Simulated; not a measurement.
# Ga2Te4Si2, a composed functional: a self-consistent calculation at fixed positions

Program: an electronic-structure code (development build), plane waves with its own PAW datasets. The cell is a known structure type with other elements put in, at an estimated volume, with no exact symmetry. It was generated, and needn't be a real material.

## Input

Lengths are in Å, energies in eV and positions fractional. Keys for the starting density, mixing and convergence are left out.

```yaml
crystal:
  lattice:
    - [0.00254562, -0.14262477, 6.77064295]
    - [4.14937753, -4.23724761, 3.47444305]
    - [4.05805811, 4.1484728, -3.47131763]
  atoms:
    - { symbol: Ga, position: [0.728233, 0.477783, 0.48129] }
    - { symbol: Ga, position: [0.265055, 0.506492, 0.517578] }
    - { symbol: Te, position: [0.666662, 0.503444, 0.832448] }
    - { symbol: Te, position: [0.158719, 0.178794, 0.506756] }
    - { symbol: Te, position: [0.293754, 0.502967, 0.133678] }
    - { symbol: Te, position: [0.850393, 0.797989, 0.512225] }
    - { symbol: Si, position: [0.308502, 0.965256, 0.035269] }
    - { symbol: Si, position: [0.749594, 0.988161, 0.957748] }
kpoints:
  mp_grid: { grid: [4, 3, 3], shift: [0.0, 0.0, 0.5] }
magnetization:
  spin_polarized: false
scf:
  occupations: { method: fermi_dirac, width: 0.0431 }
  lower_state_search: "off"
hamiltonian:
  pseudopotentials: { kind: paw }
  xc: { exchange: { rpw86: 0.77, pbe: 0.23 }, correlation: pbe }
basis:
  ecutwfc: 420
```

## Result

- Free energy: -36978.2473 eV per cell, -4622.2809 eV per atom (its zero depends on the PAW datasets)
- Energy extrapolated to zero smearing: -36978.2316 eV per cell
- Valence electrons: 98
- k-points at the start of the run: 19
- Spin: not polarised

Electrons near each atom are the smooth valence density's integral over a sphere (radii in Å: Ga 1.40, Te 1.40, Si 1.40). The spheres may overlap, only waves up to 11 Å⁻¹ are summed, and the values aren't ionic charges.

| Atom | Electrons |
|---|---|
| Ga 1 | 12.24 |
| Ga 2 | 12.32 |
| Te 3 | 14.20 |
| Te 4 | 14.16 |
| Te 5 | 14.10 |
| Te 6 | 14.18 |
| Si 7 | 2.58 |
| Si 8 | 2.59 |

Long-wave Fourier components of the smooth valence density, as its integral over the cell times exp(-iG·r), in electrons:

| h k l | d, Å | Re | Im |
|---|---|---|---|
| 0 1 0 | 5.877 | -34.7 | 0.92 |
| 0 0 1 | 5.752 | -28.8 | 3.31 |
| 1 1 -1 | 5.340 | -0.09 | 1.45 |
| 1 1 0 | 5.221 | -0.55 | 0.73 |
| 1 0 -1 | 5.220 | -0.52 | -0.24 |
| 1 0 0 | 5.123 | 1.22 | -1.58 |
| 0 1 -1 | 4.118 | 2.76 | 2.04 |
| 0 1 1 | 4.103 | 1.50 | 0.39 |
| 2 1 -1 | 3.383 | 19.9 | 3.04 |
| 1 2 -1 | 3.309 | 34.0 | 3.68 |
| 1 2 0 | 3.276 | -32.9 | -3.61 |
| 1 1 -2 | 3.263 | -31.2 | 0.15 |
| 1 0 -2 | 3.232 | 33.3 | -0.90 |
| 1 -1 -1 | 3.224 | -28.2 | 0.36 |

This state isn't known to be the ground state.
